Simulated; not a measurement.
# Pb2F2Br2, r2SCAN: a self-consistent calculation at fixed positions

Program: an electronic-structure code (development build), plane waves with its own PAW datasets. The cell is disordered. It was generated, and needn't be a real material.

## Input

Lengths are in Å, energies in eV and positions fractional. Keys for the starting density, mixing and convergence are left out.

```yaml
crystal:
  lattice:
    - [6.213046, 0.133859, 0.72406]
    - [0.072376, 4.996773, 0.589023]
    - [0.475647, 0.55239, 4.4752]
  atoms:
    - { symbol: Pb, position: [0.479903, 0.336712, 0.114637] }
    - { symbol: Pb, position: [0.694541, 0.754541, 0.439704] }
    - { symbol: F, position: [0.896444, 0.074508, 0.706503] }
    - { symbol: F, position: [0.882707, 0.266842, 0.261472] }
    - { symbol: Br, position: [0.185262, 0.858958, 0.096912] }
    - { symbol: Br, position: [0.099182, 0.480763, 0.729751] }
kpoints:
  mp_grid: { grid: [3, 4, 4], shift: [0.5, 0.5, 0.0] }
magnetization:
  spin_polarized: false
scf:
  occupations: { method: fermi_dirac }
  lower_state_search: "off"
hamiltonian:
  pseudopotentials: { kind: paw }
  xc: r2scan
basis:
  ecutwfc: 500
```

## Result

- Free energy: -31044.4208 eV per cell, -5174.0701 eV per atom (its zero depends on the PAW datasets)
- Energy extrapolated to zero smearing: -31044.3576 eV per cell
- Valence electrons: 56
- k-points at the start of the run: 24
- Spin: not polarised

Electrons near each atom are the smooth valence density's integral over a sphere (radii in Å: Pb 1.40, F 0.96, Br 1.40). The spheres may overlap, only waves up to 11 Å⁻¹ are summed, and the values aren't ionic charges.

| Atom | Electrons |
|---|---|
| Pb 1 | 11.79 |
| Pb 2 | 11.73 |
| F 3 | 6.61 |
| F 4 | 6.63 |
| Br 5 | 6.00 |
| Br 6 | 5.97 |

Long-wave Fourier components of the smooth valence density, as its integral over the cell times exp(-iG·r), in electrons:

| h k l | d, Å | Re | Im |
|---|---|---|---|
| 1 0 0 | 6.102 | 1.79 | 9.39 |
| 0 1 0 | 4.887 | -1.83 | -4.61 |
| 0 0 1 | 4.300 | -0.74 | -8.37 |
| 1 0 1 | 3.938 | -1.56 | -3.16 |
| 1 -1 0 | 3.821 | 7.37 | 4.96 |
| 1 1 0 | 3.808 | 5.16 | 2.42 |
| 0 1 1 | 3.682 | -5.54 | -6.66 |
| 1 1 1 | 3.442 | 7.37 | 5.10 |
| 1 0 -1 | 3.204 | -7.00 | -19.2 |
| 2 0 0 | 3.051 | 2.33 | 3.02 |
| 1 -1 -1 | 2.926 | 3.03 | -10.3 |
| 0 1 -1 | 2.909 | 0.46 | -12.5 |
| 1 -1 1 | 2.792 | -10.3 | -9.96 |
| 2 0 1 | 2.788 | 9.07 | 2.66 |

This state isn't known to be the ground state.
